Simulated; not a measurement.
# Li4P2Cu2, PBE: a self-consistent calculation at fixed positions

Program: an electronic-structure code (development build), plane waves with its own PAW datasets. The cell is strained, with displaced atoms. It was generated, and needn't be a real material.

## Input

Lengths are in Å, energies in eV and positions fractional. Keys for the starting density, mixing and convergence are left out.

```yaml
crystal:
  lattice:
    - [2.063872, 3.606512, -0.012483]
    - [-2.031953, 3.588084, -0.011307]
    - [-0.002245, -0.026228, 8.011918]
  atoms:
    - { symbol: Li, position: [0.364262, 0.281904, 0.565676] }
    - { symbol: Li, position: [0.628746, 0.681447, 0.404731] }
    - { symbol: Li, position: [0.243643, 0.427482, 0.910665] }
    - { symbol: Li, position: [0.65173, 0.747836, 0.110115] }
    - { symbol: P, position: [0.310174, 0.380362, 0.227393] }
    - { symbol: P, position: [0.649276, 0.658016, 0.752972] }
    - { symbol: Cu, position: [0.941371, 0.998148, 0.216445] }
    - { symbol: Cu, position: [0.028543, 0.959129, 0.771129] }
kpoints:
  mp_grid: { grid: [5, 5, 3], shift: [0.0, 0.5, 0.0] }
magnetization:
  spin_polarized: false
scf:
  occupations: { method: fermi_dirac }
  lower_state_search: "off"
hamiltonian:
  pseudopotentials: { kind: paw }
  xc: pbe
basis:
  ecutwfc: 420
```

## Result

- Free energy: -15583.9861 eV per cell, -1947.9983 eV per atom (its zero depends on the PAW datasets)
- Energy extrapolated to zero smearing: -15583.9767 eV per cell
- Valence electrons: 60
- k-points at the start of the run: 38
- Spin: not polarised

Electrons near each atom are the smooth valence density's integral over a sphere (radii in Å: Li 1.40, P 1.39, Cu 1.40). The spheres may overlap, only waves up to 11 Å⁻¹ are summed, and the values aren't ionic charges.

| Atom | Electrons |
|---|---|
| Li 1 | 2.63 |
| Li 2 | 2.69 |
| Li 3 | 3.00 |
| Li 4 | 3.14 |
| P 5 | 4.73 |
| P 6 | 4.61 |
| Cu 7 | 18.76 |
| Cu 8 | 18.66 |

Long-wave Fourier components of the smooth valence density, as the integral over the cell of the density times exp(-iG·r), in electrons:

| h k l | d, Å | Re | Im |
|---|---|---|---|
| 0 0 1 | 8.012 | 6.63 | -0.41 |
| 0 0 2 | 4.006 | -32.6 | -2.85 |
| 1 1 0 | 3.597 | 23.7 | 7.37 |
| 1 0 0 | 3.573 | 23.7 | 2.07 |
| 0 1 0 | 3.546 | 24.4 | 5.56 |
| 1 1 -1 | 3.290 | -0.67 | 0.54 |
| 1 1 1 | 3.273 | 9.54 | 3.94 |
| 1 0 -1 | 3.268 | -1.47 | -1.21 |
| 1 0 1 | 3.259 | 14.0 | 1.77 |
| 0 1 -1 | 3.246 | 7.76 | 1.95 |
| 0 1 1 | 3.239 | 0.97 | 0.90 |
| 1 1 -2 | 2.685 | -27.9 | -4.20 |
| 1 0 -2 | 2.671 | -28.0 | -2.16 |
| 0 0 3 | 2.671 | -15.3 | -1.50 |

This state isn't known to be the ground state.
